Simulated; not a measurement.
# Ag2K4F8, r2SCAN: a self-consistent calculation at fixed positions

Program: an electronic-structure code (development build), plane waves with its own PAW datasets. The cell is strained, with displaced atoms. It was generated, and needn't be a real material.

## Input

Lengths are in Å, energies in eV and positions fractional. Keys for the starting density, mixing and convergence are left out.

```yaml
crystal:
  lattice:
    - [6.166261, -0.012275, -0.028179]
    - [3.095671, -6.38113, -0.042816]
    - [0.029337, -0.029272, -6.469398]
  atoms:
    - { symbol: Ag, position: [0.507667, 0.979037, 0.493253] }
    - { symbol: Ag, position: [0.995156, 0.006341, 0.015814] }
    - { symbol: K, position: [0.14529, 0.696435, 0.479658] }
    - { symbol: K, position: [0.352141, 0.282883, 0.988713] }
    - { symbol: K, position: [0.874702, 0.27848, 0.498451] }
    - { symbol: K, position: [0.650416, 0.694882, 0.015018] }
    - { symbol: F, position: [0.657363, 0.676828, 0.424974] }
    - { symbol: F, position: [0.827537, 0.34032, 0.946221] }
    - { symbol: F, position: [0.331223, 0.339368, 0.576305] }
    - { symbol: F, position: [0.173995, 0.663093, 0.045865] }
    - { symbol: F, position: [0.280974, 0.956407, 0.758762] }
    - { symbol: F, position: [0.235559, 0.043002, 0.253123] }
    - { symbol: F, position: [0.702158, 0.08556, 0.247056] }
    - { symbol: F, position: [0.776329, 0.965262, 0.770311] }
kpoints:
  mp_grid: { grid: [3, 3, 3], shift: [0.5, 0.0, 0.5] }
magnetization:
  spin_polarized: false
scf:
  occupations: { method: fermi_dirac }
  lower_state_search: "off"
hamiltonian:
  pseudopotentials: { kind: paw }
  xc: r2scan
basis:
  ecutwfc: 500
```

## Result

- Free energy: -27863.7691 eV per cell, -1990.2692 eV per atom (its zero depends on the PAW datasets)
- Energy extrapolated to zero smearing: -27863.6558 eV per cell
- Valence electrons: 130
- k-points at the start of the run: 14
- Spin: not polarised

Electrons near each atom are the smooth valence density's integral over a sphere (radii in Å: Ag 1.40, K 1.40, F 0.96). The spheres may overlap, only waves up to 11 Å⁻¹ are summed, and the values aren't ionic charges.

| Atom | Electrons |
|---|---|
| Ag 1 | 17.94 |
| Ag 2 | 17.87 |
| K 3 | 7.84 |
| K 4 | 7.85 |
| K 5 | 7.83 |
| K 6 | 7.87 |
| F 7 | 6.73 |
| F 8 | 6.70 |
| F 9 | 6.68 |
| F 10 | 6.68 |
| F 11 | 6.67 |
| F 12 | 6.70 |
| F 13 | 6.69 |
| F 14 | 6.67 |

Long-wave Fourier components of the smooth valence density, as the integral over the cell of the density times exp(-iG·r), in electrons:

| h k l | d, Å | Re | Im |
|---|---|---|---|
| 0 0 1 | 6.469 | 2.07 | -3.25 |
| 0 1 0 | 6.375 | 37.5 | -0.67 |
| 1 1 0 | 5.559 | 0.02 | -1.95 |
| 1 0 0 | 5.543 | -1.38 | 0.19 |
| 0 1 1 | 4.561 | 2.26 | -4.02 |
| 0 1 -1 | 4.520 | -2.22 | -0.88 |
| 1 1 1 | 4.242 | 24.7 | -0.20 |
| 1 0 1 | 4.218 | 27.0 | 1.15 |
| 1 0 -1 | 4.200 | 23.8 | 0.94 |
| 1 1 -1 | 4.191 | 28.6 | 2.51 |
| 1 2 0 | 3.506 | 2.06 | -4.68 |
| 1 -1 0 | 3.493 | -2.05 | 3.63 |
| 0 0 2 | 3.235 | 40.6 | 2.21 |
| 0 2 0 | 3.187 | 14.0 | -2.14 |

This state isn't known to be the ground state.
